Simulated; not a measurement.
# Co5Y, PBE: a self-consistent calculation at fixed positions

Program: an electronic-structure code (development build), plane waves with its own PAW datasets. The cell is a known structure type with other elements put in, at an estimated volume. It was generated, and needn't be a real material.

## Input

Lengths are in Å, energies in eV and positions fractional. Keys for the starting density, mixing and convergence are left out.

```yaml
crystal:
  lattice:
    - [2.441871, 4.229442, 0.0]
    - [-2.441871, 4.229442, 0.0]
    - [0.0, 0.0, 4.071457]
  atoms:
    - { symbol: Co, position: [0.5, 0.5, 0.5] }
    - { symbol: Co, position: [0.5, 0.0, 0.5] }
    - { symbol: Co, position: [0.0, 0.5, 0.5] }
    - { symbol: "Y", position: [0.0, 0.0, 0.0] }
    - { symbol: Co, position: [0.3333, 0.3334, 0.0] }
    - { symbol: Co, position: [0.6666, 0.6667, 0.0] }
kpoints:
  mp_grid: { grid: [4, 4, 5], shift: [0.0, 0.0, 0.0] }
magnetization:
  spin_polarized: false
scf:
  occupations: { method: fermi_dirac }
  lower_state_search: "off"
hamiltonian:
  pseudopotentials: { kind: paw }
  xc: pbe
basis:
  ecutwfc: 420
```

## Result

- Free energy: -29479.3607 eV per cell, -4913.2268 eV per atom (its zero depends on the PAW datasets)
- Energy extrapolated to zero smearing: -29479.1082 eV per cell
- Valence electrons: 96
- k-points at the start of the run: 21
- Spin: not polarised

Electrons near each atom are the smooth valence density's integral over a sphere (radii in Å: Co 1.39, Y 1.40). The spheres may overlap, only waves up to 11 Å⁻¹ are summed, and the values aren't ionic charges.

| Atom | Electrons |
|---|---|
| Co 1 | 16.88 |
| Co 2 | 16.88 |
| Co 3 | 16.88 |
| Y 4 | 8.96 |
| Co 5 | 16.88 |
| Co 6 | 16.88 |

Long-wave Fourier components of the smooth valence density, as its integral over the cell times exp(-iG·r), in electrons:

| h k l | d, Å | Re | Im |
|---|---|---|---|
| 0 1 0 | 4.229 | -21.7 | 0.00 |
| 1 0 0 | 4.229 | -21.7 | 0.00 |
| 1 1 0 | 4.229 | -21.7 | 0.00 |
| 0 0 1 | 4.072 | -7.18 | 0.00 |
| 0 1 1 | 2.933 | 5.09 | 0.00 |
| 0 1 -1 | 2.933 | 5.09 | 0.00 |
| 1 0 1 | 2.933 | 5.09 | 0.00 |
| 1 0 -1 | 2.933 | 5.09 | 0.00 |
| 1 1 1 | 2.933 | 5.10 | 0.00 |
| 1 1 -1 | 2.933 | 5.10 | 0.00 |
| 1 -1 0 | 2.442 | 15.0 | 0.01 |
| 1 2 0 | 2.442 | 15.0 | -0.01 |
| 2 1 0 | 2.442 | 15.0 | 0.01 |
| 0 2 0 | 2.115 | 23.1 | 0.01 |

This state isn't known to be the ground state.
